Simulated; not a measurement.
# CaI2, PBE: a self-consistent calculation at fixed positions

Program: an electronic-structure code (development build), plane waves with its own PAW datasets. The cell matches entry 1010836 of the Crystallography Open Database, at 0.991 times its volume per atom.

## Input

Lengths are in Å, energies in eV and positions fractional. Keys for the starting density, mixing and convergence are left out.

```yaml
crystal:
  lattice:
    - [2.232953, 3.867584, 0.0]
    - [-2.232953, 3.867584, 0.0]
    - [0.0, 0.0, 6.938104]
  atoms:
    - { symbol: Ca, position: [0.0, 0.0, 0.0] }
    - { symbol: I, position: [0.33333, 0.33334, 0.25] }
    - { symbol: I, position: [0.66667, 0.66666, 0.75] }
kpoints:
  mp_grid: { grid: [5, 5, 3], shift: [0.0, 0.0, 0.0] }
magnetization:
  spin_polarized: false
scf:
  occupations: { method: fermi_dirac, width: 0.0299 }
  lower_state_search: "off"
hamiltonian:
  pseudopotentials: { kind: paw }
  xc: pbe
basis:
  ecutwfc: 420
```

## Result

- Free energy: -16847.5730 eV per cell, -5615.8577 eV per atom (its zero depends on the PAW datasets)
- Energy extrapolated to zero smearing: -16847.5730 eV per cell
- Valence electrons: 44
- k-points at the start of the run: 12
- Spin: not polarised

Electrons near each atom are the smooth valence density's integral over a sphere (radii in Å: Ca 1.40, I 1.40). The spheres may overlap, only waves up to 11 Å⁻¹ are summed, and the values aren't ionic charges.

| Atom | Electrons |
|---|---|
| Ca 1 | 8.40 |
| I 2 | 15.15 |
| I 3 | 15.15 |

Long-wave Fourier components of the smooth valence density, as its integral over the cell times exp(-iG·r), in electrons:

| h k l | d, Å | Re | Im |
|---|---|---|---|
| 0 0 1 | 6.938 | 8.55 | 0.00 |
| 0 1 0 | 3.868 | -5.57 | 0.00 |
| 1 0 0 | 3.868 | -5.57 | 0.00 |
| 1 1 0 | 3.868 | -5.57 | 0.00 |
| 0 0 2 | 3.469 | -16.5 | 0.00 |
| 0 1 1 | 3.378 | -13.2 | 0.00 |
| 0 1 -1 | 3.378 | 25.4 | 0.00 |
| 1 0 1 | 3.378 | -13.2 | 0.00 |
| 1 0 -1 | 3.378 | 25.4 | 0.00 |
| 1 1 1 | 3.378 | 25.4 | 0.00 |
| 1 1 -1 | 3.378 | -13.2 | 0.00 |
| 0 1 2 | 2.582 | 13.6 | 0.00 |
| 0 1 -2 | 2.582 | 13.8 | 0.00 |
| 1 0 2 | 2.582 | 13.6 | 0.00 |

This state isn't known to be the ground state.
